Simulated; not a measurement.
# AlY, a composed functional: a self-consistent calculation at fixed positions

Program: an electronic-structure code (development build), plane waves with its own PAW datasets. The cell is a known structure type with other elements put in, at an estimated volume. It was generated, and needn't be a real material.

## Input

Lengths are in Å, energies in eV and positions fractional. Keys for the starting density, mixing and convergence are left out.

```yaml
crystal:
  lattice:
    - [3.388916, 0.0, 0.0]
    - [0.0, 3.388916, 0.0]
    - [0.0, 0.0, 3.388916]
  atoms:
    - { symbol: Al, position: [0.5, 0.5, 0.5] }
    - { symbol: "Y", position: [0.0, 0.0, 0.0] }
kpoints:
  mp_grid: { grid: [5, 5, 5], shift: [0.5, 0.5, 0.5] }
magnetization:
  spin_polarized: false
scf:
  occupations: { method: methfessel_paxton, width: 0.0132 }
  lower_state_search: "off"
hamiltonian:
  pseudopotentials: { kind: paw }
  xc: { exchange: r2scan, correlation: pbesol }
basis:
  ecutwfc: 500
```

## Result

- Free energy: -4409.5516 eV per cell, -2204.7758 eV per atom (its zero depends on the PAW datasets)
- Energy extrapolated to zero smearing: -4409.5515 eV per cell
- Valence electrons: 14
- k-points at the start of the run: 10
- Spin: not polarised

Electrons near each atom are the smooth valence density's integral over a sphere (radii in Å: Al 1.40, Y 1.40). The spheres may overlap, only waves up to 11 Å⁻¹ are summed, and the values aren't ionic charges.

| Atom | Electrons |
|---|---|
| Al 1 | 2.24 |
| Y 2 | 9.12 |

Long-wave Fourier components of the smooth valence density, as its integral over the cell times exp(-iG·r), in electrons:

| h k l | d, Å | Re | Im |
|---|---|---|---|
| 0 0 1 | 3.389 | 5.17 | 0.00 |
| 0 1 0 | 3.389 | 5.17 | 0.00 |
| 1 0 0 | 3.389 | 5.17 | 0.00 |
| 0 1 1 | 2.396 | 3.89 | 0.00 |
| 0 1 -1 | 2.396 | 3.89 | 0.00 |
| 1 0 1 | 2.396 | 3.89 | 0.00 |
| 1 0 -1 | 2.396 | 3.89 | 0.00 |
| 1 1 0 | 2.396 | 3.89 | 0.00 |
| 1 -1 0 | 2.396 | 3.89 | 0.00 |
| 1 1 1 | 1.957 | 3.01 | 0.00 |
| 1 1 -1 | 1.957 | 3.01 | 0.00 |
| 1 -1 1 | 1.957 | 3.01 | 0.00 |
| 1 -1 -1 | 1.957 | 3.01 | 0.00 |
| 0 0 2 | 1.694 | 1.85 | 0.00 |

This state isn't known to be the ground state.
